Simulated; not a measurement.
# HgSnCu2S4, PBE: a self-consistent calculation at fixed positions

Program: an electronic-structure code (development build), plane waves with its own PAW datasets. The cell is disordered. It was generated, and needn't be a real material.

## Input

Lengths are in Å, energies in eV and positions fractional. Keys for the starting density, mixing and convergence are left out.

```yaml
crystal:
  lattice:
    - [4.713043, 0.307312, 0.007808]
    - [0.802025, 6.301831, -1.039862]
    - [0.240852, -0.168775, 5.953271]
  atoms:
    - { symbol: Hg, position: [0.211791, 0.160958, 0.281727] }
    - { symbol: Sn, position: [0.817511, 0.517941, 0.640454] }
    - { symbol: Cu, position: [0.398877, 0.168249, 0.760748] }
    - { symbol: Cu, position: [0.249573, 0.774926, 0.537054] }
    - { symbol: S, position: [0.753247, 0.967543, 0.374302] }
    - { symbol: S, position: [0.5538, 0.456818, 0.220156] }
    - { symbol: S, position: [0.033422, 0.608513, 0.116608] }
    - { symbol: S, position: [0.882364, 0.203566, 0.92091] }
kpoints:
  mp_grid: { grid: [4, 3, 3], shift: [0.0, 0.5, 0.5] }
magnetization:
  spin_polarized: false
scf:
  occupations: { method: gaussian, width: 0.0263 }
  lower_state_search: "off"
hamiltonian:
  pseudopotentials: { kind: paw }
  xc: pbe
basis:
  ecutwfc: 420
```

## Result

- Free energy: -36692.3536 eV per cell, -4586.5442 eV per atom (its zero depends on the PAW datasets)
- Energy extrapolated to zero smearing: -36692.3532 eV per cell
- Valence electrons: 96
- k-points at the start of the run: 19
- Spin: not polarised

Electrons near each atom are the smooth valence density's integral over a sphere (radii in Å: Hg 1.40, Sn 1.40, Cu 1.40, S 1.32). The spheres may overlap, only waves up to 11 Å⁻¹ are summed, and the values aren't ionic charges.

| Atom | Electrons |
|---|---|
| Hg 1 | 18.51 |
| Sn 2 | 12.00 |
| Cu 3 | 18.13 |
| Cu 4 | 18.09 |
| S 5 | 5.06 |
| S 6 | 5.11 |
| S 7 | 5.01 |
| S 8 | 5.20 |

Long-wave Fourier components of the smooth valence density, as its integral over the cell times exp(-iG·r), in electrons:

| h k l | d, Å | Re | Im |
|---|---|---|---|
| 0 1 0 | 6.201 | 6.67 | -13.4 |
| 0 0 1 | 5.841 | -21.4 | 4.46 |
| 0 1 -1 | 4.739 | -1.54 | -13.6 |
| 1 0 0 | 4.625 | -1.83 | -25.0 |
| 1 1 0 | 4.121 | -10.6 | -10.9 |
| 0 1 1 | 3.890 | -1.82 | -20.0 |
| 1 0 1 | 3.771 | -5.46 | 0.47 |
| 1 0 -1 | 3.497 | 5.05 | 22.0 |
| 1 1 -1 | 3.468 | -3.88 | 12.4 |
| 1 -1 0 | 3.398 | -3.84 | -27.6 |
| 1 1 1 | 3.275 | -14.1 | 2.97 |
| 1 -1 1 | 3.172 | 26.4 | -11.0 |
| 0 2 0 | 3.101 | -16.1 | -23.2 |
| 0 2 -1 | 2.991 | 3.44 | -0.93 |

This state isn't known to be the ground state.
